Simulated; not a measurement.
# TiSnAg2S4, PBEsol with spin-orbit coupling: a self-consistent calculation at fixed positions

Program: an electronic-structure code (development build), plane waves with its own PAW datasets. The cell is a known structure type with other elements put in, then strained and with its atoms displaced. It was generated, and needn't be a real material.

## Input

Lengths are in Å, energies in eV and positions fractional. Keys for the starting density, mixing and convergence are left out.

```yaml
crystal:
  lattice:
    - [-3.377981, 3.780651, 3.26727]
    - [3.333069, -3.771964, 3.210282]
    - [3.464416, 3.847857, -3.256983]
  atoms:
    - { symbol: Ti, position: [0.016586, 0.014527, 0.979162], spin: 1, spin_axis: [-0.83378, 0.55054, 0.04142] }
    - { symbol: Sn, position: [0.490638, 0.998738, 0.515076] }
    - { symbol: Ag, position: [0.216481, 0.529227, 0.748143] }
    - { symbol: Ag, position: [0.855995, 0.527182, 0.324129] }
    - { symbol: S, position: [0.510772, 0.374753, 0.532923] }
    - { symbol: S, position: [0.890653, 0.030901, 0.501408] }
    - { symbol: S, position: [0.460665, 0.026707, 0.84967] }
    - { symbol: S, position: [0.133209, 0.596311, 0.13344] }
kpoints:
  mp_grid: { grid: [4, 4, 4], shift: [0.0, 0.5, 0.0] }
magnetization:
  noncollinear: true
  spin_orbit: true
scf:
  occupations: { method: fermi_dirac }
hamiltonian:
  pseudopotentials: { kind: paw_fr }
  xc: pbesol
basis:
  ecutwfc: 420
```

## Result

- Free energy: -27013.1811 eV per cell, -3376.6476 eV per atom (its zero depends on the PAW datasets)
- Energy extrapolated to zero smearing: -27013.1315 eV per cell
- Valence electrons: 88
- k-points at the start of the run: 64
- Spin: spinor wavefunctions
- Total spin moment of the cell: about (-1.7, 1.1, 0.1) μB

Electrons near each atom are the smooth valence density's integral over a sphere (radii in Å: Ti 1.40, Sn 1.40, Ag 1.40, S 1.32). The spheres may overlap, only waves up to 11 Å⁻¹ are summed, and the values aren't ionic charges. The spin moments are the program's own, under a smooth weight round each atom that overlaps its neighbours', so an atom can show some of a neighbour's spin and they needn't add up to the total.

| Atom | Electrons | Spin moment (x, y, z), μB |
|---|---|---|
| Ti 1 | 10.34 | -1.26, 0.83, 0.06 |
| Sn 2 | 13.11 | 0.00, 0.00, 0.00 |
| Ag 3 | 18.22 | 0.00, 0.00, 0.00 |
| Ag 4 | 18.17 | 0.00, 0.00, 0.00 |
| S 5 | 5.49 | 0.01, -0.01, 0.00 |
| S 6 | 5.41 | 0.01, -0.01, 0.00 |
| S 7 | 5.68 | 0.00, 0.00, 0.00 |
| S 8 | 5.60 | 0.01, -0.01, 0.00 |

Long-wave Fourier components of the smooth valence density, as its integral over the cell times exp(-iG·r), in electrons:

| h k l | d, Å | Re | Im |
|---|---|---|---|
| 0 0 1 | 5.132 | -12.4 | 5.36 |
| 1 -1 0 | 5.018 | -18.1 | -0.70 |
| 1 0 0 | 4.944 | 9.48 | -6.02 |
| 0 1 -1 | 4.930 | 1.85 | -3.35 |
| 1 0 -1 | 4.721 | -9.43 | 0.06 |
| 0 1 0 | 4.657 | -9.27 | 2.62 |
| 1 -1 1 | 3.813 | -10.2 | 6.79 |
| 1 -1 -1 | 3.398 | 33.2 | 4.12 |
| 1 1 -1 | 3.239 | 32.7 | -5.67 |
| 0 1 -2 | 2.986 | 35.2 | -2.38 |
| 1 0 1 | 2.976 | 32.0 | -16.0 |
| 2 -1 0 | 2.947 | 29.5 | 4.10 |
| 1 -2 1 | 2.925 | 34.0 | -9.06 |
| 1 0 -2 | 2.831 | 1.23 | 0.75 |

This state isn't known to be the ground state.
